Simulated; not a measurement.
# PtRb2Cl6, PBE: a self-consistent calculation at fixed positions

Program: an electronic-structure code (development build), plane waves with its own PAW datasets. The cell is strained, with displaced atoms. It was generated, and needn't be a real material.

## Input

Lengths are in Å, energies in eV and positions fractional. Keys for the starting density, mixing and convergence are left out.

```yaml
crystal:
  lattice:
    - [0.07311, 4.850856, 5.079989]
    - [4.84368, 0.001417, 5.151683]
    - [4.872771, 4.951642, -0.027675]
  atoms:
    - { symbol: Pt, position: [0.004868, 0.963657, 0.997384] }
    - { symbol: Rb, position: [0.254104, 0.27491, 0.235608] }
    - { symbol: Rb, position: [0.770678, 0.794762, 0.726451] }
    - { symbol: Cl, position: [0.772672, 0.151618, 0.248008] }
    - { symbol: Cl, position: [0.244659, 0.799482, 0.19685] }
    - { symbol: Cl, position: [0.206086, 0.720309, 0.804885] }
    - { symbol: Cl, position: [0.697263, 0.278888, 0.744771] }
    - { symbol: Cl, position: [0.215979, 0.22753, 0.770854] }
    - { symbol: Cl, position: [0.786062, 0.757857, 0.190478] }
kpoints:
  mp_grid: { grid: [3, 3, 3], shift: [0.5, 0.0, 0.5] }
magnetization:
  spin_polarized: false
scf:
  occupations: { method: fermi_dirac }
  lower_state_search: "off"
hamiltonian:
  pseudopotentials: { kind: paw }
  xc: pbe
basis:
  ecutwfc: 420
```

## Result

- Free energy: -25543.2583 eV per cell, -2838.1398 eV per atom (its zero depends on the PAW datasets)
- Energy extrapolated to zero smearing: -25543.2571 eV per cell
- Valence electrons: 78
- k-points at the start of the run: 14
- Spin: not polarised

Electrons near each atom are the smooth valence density's integral over a sphere (radii in Å: Pt 1.40, Rb 1.40, Cl 1.28). The spheres may overlap, only waves up to 11 Å⁻¹ are summed, and the values aren't ionic charges.

| Atom | Electrons |
|---|---|
| Pt 1 | 17.61 |
| Rb 2 | 7.46 |
| Rb 3 | 7.48 |
| Cl 4 | 6.46 |
| Cl 5 | 6.32 |
| Cl 6 | 6.49 |
| Cl 7 | 6.13 |
| Cl 8 | 6.19 |
| Cl 9 | 6.37 |

Long-wave Fourier components of the smooth valence density, as its integral over the cell times exp(-iG·r), in electrons:

| h k l | d, Å | Re | Im |
|---|---|---|---|
| 0 0 1 | 5.772 | 21.6 | 0.68 |
| 1 1 1 | 5.731 | 15.8 | 4.17 |
| 0 1 0 | 5.722 | 19.8 | 3.96 |
| 1 0 0 | 5.616 | 19.1 | -0.60 |
| 1 1 0 | 5.129 | 12.1 | 10.7 |
| 1 0 1 | 4.899 | 13.0 | -4.50 |
| 0 1 1 | 4.821 | 12.7 | 3.51 |
| 0 1 -1 | 3.578 | 13.0 | 7.99 |
| 1 2 1 | 3.529 | 14.1 | -6.52 |
| 2 1 1 | 3.508 | 13.3 | -0.99 |
| 1 0 -1 | 3.497 | 14.6 | -3.37 |
| 1 1 2 | 3.473 | 13.5 | 0.85 |
| 1 -1 0 | 3.400 | 14.4 | -3.07 |
| 1 2 0 | 3.080 | 8.57 | 5.69 |

This state isn't known to be the ground state.
